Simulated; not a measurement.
# NTh, PBE: a self-consistent calculation at fixed positions

Program: an electronic-structure code (development build), plane waves with its own PAW datasets. The cell is a known structure type with other elements put in, then strained and with its atoms displaced. It was generated, and needn't be a real material.

## Input

Lengths are in Å, energies in eV and positions fractional. Keys for the starting density, mixing and convergence are left out.

```yaml
crystal:
  lattice:
    - [3.524881, -0.134343, 0.063357]
    - [-0.134343, 3.624313, 0.027179]
    - [0.063357, 0.027179, 3.501831]
  atoms:
    - { symbol: "N", position: [0.006452, 0.001963, 0.027923] }
    - { symbol: Th, position: [0.450314, 0.522632, 0.560518] }
kpoints:
  mp_grid: { grid: [5, 5, 5], shift: [0.0, 0.5, 0.0] }
magnetization:
  spin_polarized: false
scf:
  occupations: { method: fermi_dirac, width: 0.1107 }
  lower_state_search: "off"
hamiltonian:
  pseudopotentials: { kind: paw }
  xc: pbe
basis:
  ecutwfc: 420
```

## Result

- Free energy: -13617.6514 eV per cell, -6808.8257 eV per atom (its zero depends on the PAW datasets)
- Energy extrapolated to zero smearing: -13617.6162 eV per cell
- Valence electrons: 17
- k-points at the start of the run: 63
- Spin: not polarised

Electrons near each atom are the smooth valence density's integral over a sphere (radii in Å: N 1.02, Th 1.40). The spheres may overlap, only waves up to 11 Å⁻¹ are summed, and the values aren't ionic charges.

| Atom | Electrons |
|---|---|
| N 1 | 4.47 |
| Th 2 | 8.45 |

Long-wave Fourier components of the smooth valence density, as its integral over the cell times exp(-iG·r), in electrons:

| h k l | d, Å | Re | Im |
|---|---|---|---|
| 0 1 0 | 3.616 | -1.26 | 0.71 |
| 1 0 0 | 3.516 | -0.89 | -1.72 |
| 0 0 1 | 3.500 | -0.81 | 1.18 |
| 1 -1 0 | 2.622 | 5.51 | 1.14 |
| 0 1 1 | 2.537 | 5.01 | -1.80 |
| 1 0 1 | 2.527 | 5.25 | -0.78 |
| 0 1 -1 | 2.493 | 5.10 | 1.01 |
| 1 0 -1 | 2.436 | 4.36 | 1.77 |
| 1 1 0 | 2.431 | 4.89 | 0.23 |
| 1 -1 1 | 2.114 | 0.74 | -0.51 |
| 1 -1 -1 | 2.083 | 1.17 | -0.61 |
| 1 1 1 | 2.032 | 0.81 | -0.21 |
| 1 1 -1 | 1.962 | 0.98 | -0.27 |
| 0 2 0 | 1.808 | 2.12 | -0.21 |

This state isn't known to be the ground state.
